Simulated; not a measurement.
# HgF3, PBE with spin-orbit coupling: a self-consistent calculation at fixed positions

Program: an electronic-structure code (development build), plane waves with its own PAW datasets. The cell is a crystal's, with a point defect. It was generated, and needn't be a real material.

## Input

Lengths are in Å, energies in eV and positions fractional. Keys for the starting density, mixing and convergence are left out.

```yaml
crystal:
  lattice:
    - [4.621055, 0.021175, -0.005616]
    - [0.021175, 4.633496, 0.01627]
    - [-0.005616, 0.01627, 4.651212]
  atoms:
    - { symbol: Hg, position: [0.483855, 0.576227, 0.4672] }
    - { symbol: F, position: [0.01723, 0.517357, 0.473976] }
    - { symbol: F, position: [0.503294, 0.005596, 0.467362] }
    - { symbol: F, position: [0.485794, 0.522182, 0.964193] }
kpoints:
  mp_grid: { grid: [4, 4, 4], shift: [0.0, 0.5, 0.5] }
magnetization:
  noncollinear: true
  spin_orbit: true
scf:
  occupations: { method: fermi_dirac }
hamiltonian:
  pseudopotentials: { kind: paw_fr }
  xc: pbe
basis:
  ecutwfc: 420
```

## Result

- Free energy: -16274.4742 eV per cell, -4068.6186 eV per atom (its zero depends on the PAW datasets)
- Energy extrapolated to zero smearing: -16274.4323 eV per cell
- Valence electrons: 41
- k-points at the start of the run: 32
- Spin: spinor wavefunctions, with every site's spin moment under 0.01 μB

Electrons near each atom are the smooth valence density's integral over a sphere (radii in Å: Hg 1.40, F 0.96). The spheres may overlap, only waves up to 11 Å⁻¹ are summed, and the values aren't ionic charges.

| Atom | Electrons |
|---|---|
| Hg 1 | 18.28 |
| F 2 | 6.56 |
| F 3 | 6.61 |
| F 4 | 6.54 |

Long-wave Fourier components of the smooth valence density, as its integral over the cell times exp(-iG·r), in electrons:

| h k l | d, Å | Re | Im |
|---|---|---|---|
| 0 0 1 | 4.651 | -21.7 | -4.13 |
| 0 1 0 | 4.633 | -20.2 | 8.61 |
| 1 0 0 | 4.621 | -22.0 | -2.72 |
| 0 1 1 | 3.294 | 7.10 | -4.73 |
| 1 1 0 | 3.287 | 6.67 | -3.62 |
| 1 0 -1 | 3.282 | 7.49 | -0.34 |
| 1 0 1 | 3.274 | 7.01 | 2.95 |
| 0 1 -1 | 3.271 | 4.80 | -6.49 |
| 1 -1 0 | 3.257 | 5.12 | 8.42 |
| 1 1 1 | 2.688 | 4.01 | 3.29 |
| 1 1 -1 | 2.680 | 5.13 | 1.62 |
| 1 -1 -1 | 2.676 | 4.60 | -5.87 |
| 1 -1 1 | 2.659 | 6.57 | -3.77 |
| 0 0 2 | 2.326 | 21.4 | 9.14 |

This state isn't known to be the ground state.
